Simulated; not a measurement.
# Ge2Lu2Au2, r2SCAN: a self-consistent calculation at fixed positions

Program: an electronic-structure code (development build), plane waves with its own PAW datasets. The cell is strained, with displaced atoms. It was generated, and needn't be a real material.

## Input

Lengths are in Å, energies in eV and positions fractional. Keys for the starting density, mixing and convergence are left out.

```yaml
crystal:
  lattice:
    - [4.384163, -0.02751, -0.016139]
    - [-2.215906, 3.822085, -0.020161]
    - [-0.026227, -0.052974, 7.222467]
  atoms:
    - { symbol: Ge, position: [0.351541, 0.707766, 0.314645] }
    - { symbol: Ge, position: [0.658069, 0.320123, 0.800278] }
    - { symbol: Lu, position: [0.949657, 0.957113, 0.009876] }
    - { symbol: Lu, position: [0.009414, 0.988909, 0.507377] }
    - { symbol: Au, position: [0.357021, 0.608725, 0.670936] }
    - { symbol: Au, position: [0.618101, 0.267426, 0.184268] }
kpoints:
  mp_grid: { grid: [5, 5, 3], shift: [0.0, 0.5, 0.5] }
magnetization:
  spin_polarized: false
scf:
  occupations: { method: gaussian, width: 0.0326 }
  lower_state_search: "off"
hamiltonian:
  pseudopotentials: { kind: paw }
  xc: r2scan
basis:
  ecutwfc: 500
```

## Result

- Free energy: -64424.1348 eV per cell, -10737.3558 eV per atom (its zero depends on the PAW datasets)
- Energy extrapolated to zero smearing: -64424.1348 eV per cell
- Valence electrons: 116
- k-points at the start of the run: 38
- Spin: not polarised

Electrons near each atom are the smooth valence density's integral over a sphere (radii in Å: Ge 1.40, Lu 1.40, Au 1.40). The spheres may overlap, only waves up to 11 Å⁻¹ are summed, and the values aren't ionic charges.

| Atom | Electrons |
|---|---|
| Ge 1 | 13.29 |
| Ge 2 | 13.16 |
| Lu 3 | 22.89 |
| Lu 4 | 22.99 |
| Au 5 | 18.16 |
| Au 6 | 18.09 |

Long-wave Fourier components of the smooth valence density, as the integral over the cell of the density times exp(-iG·r), in electrons:

| h k l | d, Å | Re | Im |
|---|---|---|---|
| 0 0 1 | 7.222 | -2.43 | -0.60 |
| 1 -1 0 | 3.820 | 17.6 | 0.40 |
| 0 1 0 | 3.808 | 18.0 | 2.09 |
| 1 0 0 | 3.779 | 6.23 | 3.77 |
| 0 0 2 | 3.611 | 5.08 | -11.3 |
| 0 1 -1 | 3.389 | 3.87 | -2.89 |
| 1 -1 1 | 3.378 | -6.98 | -5.81 |
| 1 -1 -1 | 3.376 | 2.77 | -20.4 |
| 1 0 -1 | 3.367 | -1.56 | 19.3 |
| 0 1 1 | 3.348 | 2.72 | -21.6 |
| 1 0 1 | 3.329 | 1.10 | 22.6 |
| 0 1 -2 | 2.640 | 43.7 | 9.10 |
| 1 0 -2 | 2.629 | 47.1 | 1.64 |
| 1 -1 2 | 2.625 | 44.8 | -5.69 |

This state isn't known to be the ground state.
